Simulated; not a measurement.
# CuZrSb3, PBE: a self-consistent calculation at fixed positions

Program: an electronic-structure code (development build), plane waves with its own PAW datasets. The cell is a crystal's, with a point defect. It was generated, and needn't be a real material.

## Input

Lengths are in Å, energies in eV and positions fractional. Keys for the starting density, mixing and convergence are left out.

```yaml
crystal:
  lattice:
    - [3.829961, -0.087368, 0.02171]
    - [-0.087368, 3.931406, -0.017018]
    - [0.047918, -0.037561, 8.745314]
  atoms:
    - { symbol: Cu, position: [0.005558, 0.025193, 0.007294] }
    - { symbol: Zr, position: [0.994528, 0.454088, 0.735744] }
    - { symbol: Sb, position: [0.483663, 0.536526, 0.016944] }
    - { symbol: Sb, position: [0.993717, 0.519437, 0.404405] }
    - { symbol: Sb, position: [0.453935, 0.015991, 0.619178] }
kpoints:
  mp_grid: { grid: [5, 5, 2], shift: [0.5, 0.5, 0.5] }
magnetization:
  spin_polarized: false
scf:
  occupations: { method: fermi_dirac }
  lower_state_search: "off"
hamiltonian:
  pseudopotentials: { kind: paw }
  xc: pbe
basis:
  ecutwfc: 420
```

## Result

- Free energy: -30262.2580 eV per cell, -6052.4516 eV per atom (its zero depends on the PAW datasets)
- Energy extrapolated to zero smearing: -30262.1866 eV per cell
- Valence electrons: 76
- k-points at the start of the run: 25
- Spin: not polarised

Electrons near each atom are the smooth valence density's integral over a sphere (radii in Å: Cu 1.40, Zr 1.40, Sb 1.40). The spheres may overlap, only waves up to 11 Å⁻¹ are summed, and the values aren't ionic charges.

| Atom | Electrons |
|---|---|
| Cu 1 | 18.38 |
| Zr 2 | 10.08 |
| Sb 3 | 13.08 |
| Sb 4 | 12.92 |
| Sb 5 | 13.23 |

Long-wave Fourier components of the smooth valence density, as its integral over the cell times exp(-iG·r), in electrons:

| h k l | d, Å | Re | Im |
|---|---|---|---|
| 0 0 1 | 8.745 | 9.52 | 10.1 |
| 0 0 2 | 4.372 | 24.3 | -6.19 |
| 0 1 0 | 3.928 | -1.86 | -2.07 |
| 1 0 0 | 3.827 | 13.3 | -4.01 |
| 0 1 -1 | 3.594 | 3.53 | -6.34 |
| 0 1 1 | 3.572 | 10.7 | 5.84 |
| 1 0 1 | 3.520 | 5.54 | -4.67 |
| 1 0 -1 | 3.492 | 1.94 | 5.01 |
| 0 1 -2 | 2.934 | 10.7 | 16.7 |
| 0 0 3 | 2.915 | 31.4 | -11.5 |
| 0 1 2 | 2.910 | 6.79 | -13.4 |
| 1 0 2 | 2.895 | -0.03 | 14.1 |
| 1 0 -2 | 2.864 | 5.93 | -17.1 |
| 1 -1 0 | 2.805 | 0.64 | 1.32 |

This state isn't known to be the ground state.
